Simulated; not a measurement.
# Hg2Cs4Se4, r2SCAN: a self-consistent calculation at fixed positions

Program: an electronic-structure code (development build), plane waves with its own PAW datasets. The cell is strained, with displaced atoms. It was generated, and needn't be a real material.

## Input

Lengths are in Å, energies in eV and positions fractional. Keys for the starting density, mixing and convergence are left out.

```yaml
crystal:
  lattice:
    - [8.226576, 0.007138, 0.070275]
    - [0.009009, 10.280842, 0.107225]
    - [0.04045, 0.048901, 4.741511]
  atoms:
    - { symbol: Hg, position: [0.494861, 0.488242, 0.027973] }
    - { symbol: Hg, position: [0.981126, 0.983842, 0.983372] }
    - { symbol: Cs, position: [0.412776, 0.789589, 0.551374] }
    - { symbol: Cs, position: [0.609489, 0.136004, 0.516183] }
    - { symbol: Cs, position: [0.885456, 0.679889, 0.550118] }
    - { symbol: Cs, position: [0.110161, 0.335582, 0.506282] }
    - { symbol: Se, position: [0.221037, 0.61424, 0.009531] }
    - { symbol: Se, position: [0.771705, 0.394696, 0.990984] }
    - { symbol: Se, position: [0.746109, 0.912755, 0.98563] }
    - { symbol: Se, position: [0.260268, 0.077781, 0.936693] }
kpoints:
  mp_grid: { grid: [3, 2, 4], shift: [0.0, 0.0, 0.5] }
magnetization:
  spin_polarized: false
scf:
  occupations: { method: fermi_dirac }
  lower_state_search: "off"
hamiltonian:
  pseudopotentials: { kind: paw }
  xc: r2scan
basis:
  ecutwfc: 500
```

## Result

- Free energy: -72320.3224 eV per cell, -7232.0322 eV per atom (its zero depends on the PAW datasets)
- Energy extrapolated to zero smearing: -72320.3223 eV per cell
- Valence electrons: 140
- k-points at the start of the run: 12
- Spin: not polarised

Electrons near each atom are the smooth valence density's integral over a sphere (radii in Å: Hg 1.40, Cs 1.40, Se 1.40). The spheres may overlap, only waves up to 11 Å⁻¹ are summed, and the values aren't ionic charges.

| Atom | Electrons |
|---|---|
| Hg 1 | 18.59 |
| Hg 2 | 19.01 |
| Cs 3 | 6.71 |
| Cs 4 | 6.69 |
| Cs 5 | 6.70 |
| Cs 6 | 6.69 |
| Se 7 | 15.00 |
| Se 8 | 14.99 |
| Se 9 | 15.67 |
| Se 10 | 15.02 |

Long-wave Fourier components of the smooth valence density, as its integral over the cell times exp(-iG·r), in electrons:

| h k l | d, Å | Re | Im |
|---|---|---|---|
| 0 1 0 | 10.279 | 2.73 | 4.05 |
| 1 0 0 | 8.226 | 2.56 | 2.66 |
| 1 1 0 | 6.427 | 23.3 | 6.19 |
| 1 -1 0 | 6.418 | 18.1 | 1.50 |
| 0 2 0 | 5.140 | 40.0 | 3.92 |
| 0 0 1 | 4.740 | 64.1 | 9.53 |
| 1 2 0 | 4.362 | -39.0 | 5.61 |
| 1 -2 0 | 4.356 | 39.0 | -0.24 |
| 0 1 1 | 4.339 | 1.90 | 11.2 |
| 0 1 -1 | 4.271 | 1.90 | -8.50 |
| 1 0 1 | 4.138 | 5.18 | 5.20 |
| 2 0 0 | 4.113 | -16.1 | 4.05 |
| 1 0 -1 | 4.077 | 1.76 | -1.69 |
| 1 1 1 | 3.864 | 40.5 | -0.49 |

This state isn't known to be the ground state.
